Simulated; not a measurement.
# Cu4O8H8, PBE: a self-consistent calculation at fixed positions

Program: an electronic-structure code (development build), plane waves with its own PAW datasets. The cell is a slab in vacuum. It was generated, and needn't be a real material.

## Input

Lengths are in Å, energies in eV and positions fractional. Keys for the starting density, mixing and convergence are left out.

```yaml
crystal:
  lattice:
    - [6.077872, 0.0, 0.0]
    - [0.624757, 5.511183, 0.0]
    - [0.0, 0.0, 17.123541]
  atoms:
    - { symbol: Cu, position: [0.287545, 0.648934, 0.01114] }
    - { symbol: Cu, position: [0.519127, 0.746332, 0.157879] }
    - { symbol: Cu, position: [0.803695, 0.364195, 0.039739] }
    - { symbol: Cu, position: [0.031632, 0.50115, 0.179719] }
    - { symbol: O, position: [0.375013, 0.921657, 0.071866] }
    - { symbol: O, position: [0.592394, 0.064707, 0.213424] }
    - { symbol: O, position: [0.9695, 0.200998, 0.131747] }
    - { symbol: O, position: [0.19068, 0.328281, 0.279209] }
    - { symbol: O, position: [0.372899, 0.497233, 0.113775] }
    - { symbol: O, position: [0.62316, 0.611048, 0.26187] }
    - { symbol: O, position: [0.855225, 0.658691, 0.09999] }
    - { symbol: O, position: [0.09055, 0.79934, 0.240402] }
    - { symbol: H, position: [0.46739, 0.026019, 0.041774] }
    - { symbol: H, position: [0.716179, 0.13914, 0.188181] }
    - { symbol: H, position: [0.083336, 0.093021, 0.109339] }
    - { symbol: H, position: [0.336327, 0.237972, 0.258773] }
    - { symbol: H, position: [0.402094, 0.322169, 0.132773] }
    - { symbol: H, position: [0.645443, 0.413527, 0.273149] }
    - { symbol: H, position: [0.847057, 0.858715, 0.087093] }
    - { symbol: H, position: [0.070542, 0.020949, 0.222331] }
kpoints:
  mp_grid: { grid: [3, 3, 1], shift: [0.5, 0.0, 0.0] }
magnetization:
  spin_polarized: false
scf:
  occupations: { method: fermi_dirac }
  lower_state_search: "off"
hamiltonian:
  pseudopotentials: { kind: paw }
  xc: pbe
basis:
  ecutwfc: 420
```

## Result

- Free energy: -31152.4597 eV per cell, -1557.6230 eV per atom (its zero depends on the PAW datasets)
- Energy extrapolated to zero smearing: -31152.2945 eV per cell
- Valence electrons: 132
- k-points at the start of the run: 5
- Spin: not polarised

Electrons near each atom are the smooth valence density's integral over a sphere (radii in Å: Cu 1.40, O 0.95, H 0.66). The spheres may overlap, only waves up to 11 Å⁻¹ are summed, and the values aren't ionic charges.

| Atom | Electrons |
|---|---|
| Cu 1 | 18.36 |
| Cu 2 | 18.89 |
| Cu 3 | 18.32 |
| Cu 4 | 18.80 |
| O 5 | 5.80 |
| O 6 | 5.68 |
| O 7 | 5.85 |
| O 8 | 5.57 |
| O 9 | 5.78 |
| O 10 | 5.52 |
| O 11 | 5.70 |
| O 12 | 5.42 |
| H 13 | 0.99 |
| H 14 | 1.00 |
| H 15 | 1.11 |
| H 16 | 0.91 |
| H 17 | 0.92 |
| H 18 | 0.76 |
| H 19 | 0.73 |
| H 20 | 0.57 |

Long-wave Fourier components of the smooth valence density, as its integral over the cell times exp(-iG·r), in electrons:

| h k l | d, Å | Re | Im |
|---|---|---|---|
| 0 0 1 | 17.123 | 77.4 | -82.7 |
| 0 0 2 | 8.562 | -3.37 | -67.5 |
| 1 0 0 | 6.039 | -0.01 | -5.65 |
| 0 0 3 | 5.708 | -13.5 | -13.2 |
| 1 0 1 | 5.695 | -2.36 | -4.10 |
| 1 0 -1 | 5.695 | -0.93 | -0.74 |
| 0 1 0 | 5.511 | -39.0 | 19.5 |
| 0 1 1 | 5.246 | -14.0 | 33.1 |
| 0 1 -1 | 5.246 | -37.6 | -7.19 |
| 1 0 2 | 4.935 | 1.59 | -1.48 |
| 1 0 -2 | 4.935 | -8.59 | -1.57 |
| 0 1 2 | 4.634 | 5.29 | 15.3 |
| 0 1 -2 | 4.634 | -19.1 | -18.6 |
| 1 1 0 | 4.320 | 1.74 | -22.1 |

This state isn't known to be the ground state.
